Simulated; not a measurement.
# Rb2Na2S2, HSE06: a self-consistent calculation at fixed positions

Program: an electronic-structure code (development build), plane waves with its own PAW datasets. The cell is strained, with displaced atoms. It was generated, and needn't be a real material.

## Input

Lengths are in Å, energies in eV and positions fractional. Keys for the starting density, mixing and convergence are left out.

```yaml
crystal:
  lattice:
    - [4.721068, 0.000107, -0.00212]
    - [0.000107, 4.730431, -0.00127]
    - [-0.003413, -0.002044, 7.602835]
  atoms:
    - { symbol: Rb, position: [0.022451, 0.485727, 0.651341] }
    - { symbol: Rb, position: [0.489545, 0.008068, 0.343954] }
    - { symbol: Na, position: [0.00712, 0.00685, 0.998568] }
    - { symbol: Na, position: [0.509029, 0.487526, 0.008204] }
    - { symbol: S, position: [0.978877, 0.51255, 0.218337] }
    - { symbol: S, position: [0.52999, 0.010401, 0.782702] }
kpoints:
  mp_grid: { grid: [2, 2, 2], shift: [0, 0, 0] }
magnetization:
  spin_polarized: false
scf:
  occupations: { method: fermi_dirac, width: 0.1035 }
hamiltonian:
  pseudopotentials: { kind: paw }
  xc: hse06
basis:
  ecutwfc: 420
```

## Result

The hybrid ran on the mesh above. Its free energy and density were then corrected to a 4×4×3 mesh, by adding the change that a PBE run showed between the two meshes.

- Free energy: -11324.6168 eV per cell, -1887.4361 eV per atom (its zero depends on the PAW datasets)
- Valence electrons: 48
- k-points at the start of the run: 8
- Spin: not polarised

Electrons near each atom are the smooth valence density's integral over a sphere (radii in Å: Rb 1.40, Na 1.40, S 1.32). The spheres may overlap, only waves up to 11 Å⁻¹ are summed, and the values aren't ionic charges.

| Atom | Electrons |
|---|---|
| Rb 1 | 7.47 |
| Rb 2 | 7.47 |
| Na 3 | 8.30 |
| Na 4 | 8.31 |
| S 5 | 5.29 |
| S 6 | 5.28 |

Long-wave Fourier components of the smooth valence density, as the integral over the cell of the density times exp(-iG·r), in electrons:

| h k l | d, Å | Re | Im |
|---|---|---|---|
| 0 0 1 | 7.603 | 10.2 | -0.48 |
| 0 1 0 | 4.730 | 0.03 | -1.75 |
| 1 0 0 | 4.721 | 0.00 | 0.30 |
| 0 1 -1 | 4.017 | -0.54 | 0.36 |
| 0 1 1 | 4.016 | 0.91 | -1.23 |
| 1 0 -1 | 4.012 | -0.26 | -0.71 |
| 1 0 1 | 4.009 | 0.03 | 2.76 |
| 0 0 2 | 3.801 | 3.55 | -0.68 |
| 1 1 0 | 3.342 | -1.96 | 0.35 |
| 1 -1 0 | 3.341 | -1.85 | -0.70 |
| 1 1 -1 | 3.060 | 18.3 | -0.31 |
| 1 -1 -1 | 3.059 | 19.2 | -1.08 |
| 1 -1 1 | 3.059 | 14.9 | -1.43 |
| 1 1 1 | 3.058 | 16.1 | -0.54 |

This state isn't known to be the ground state.
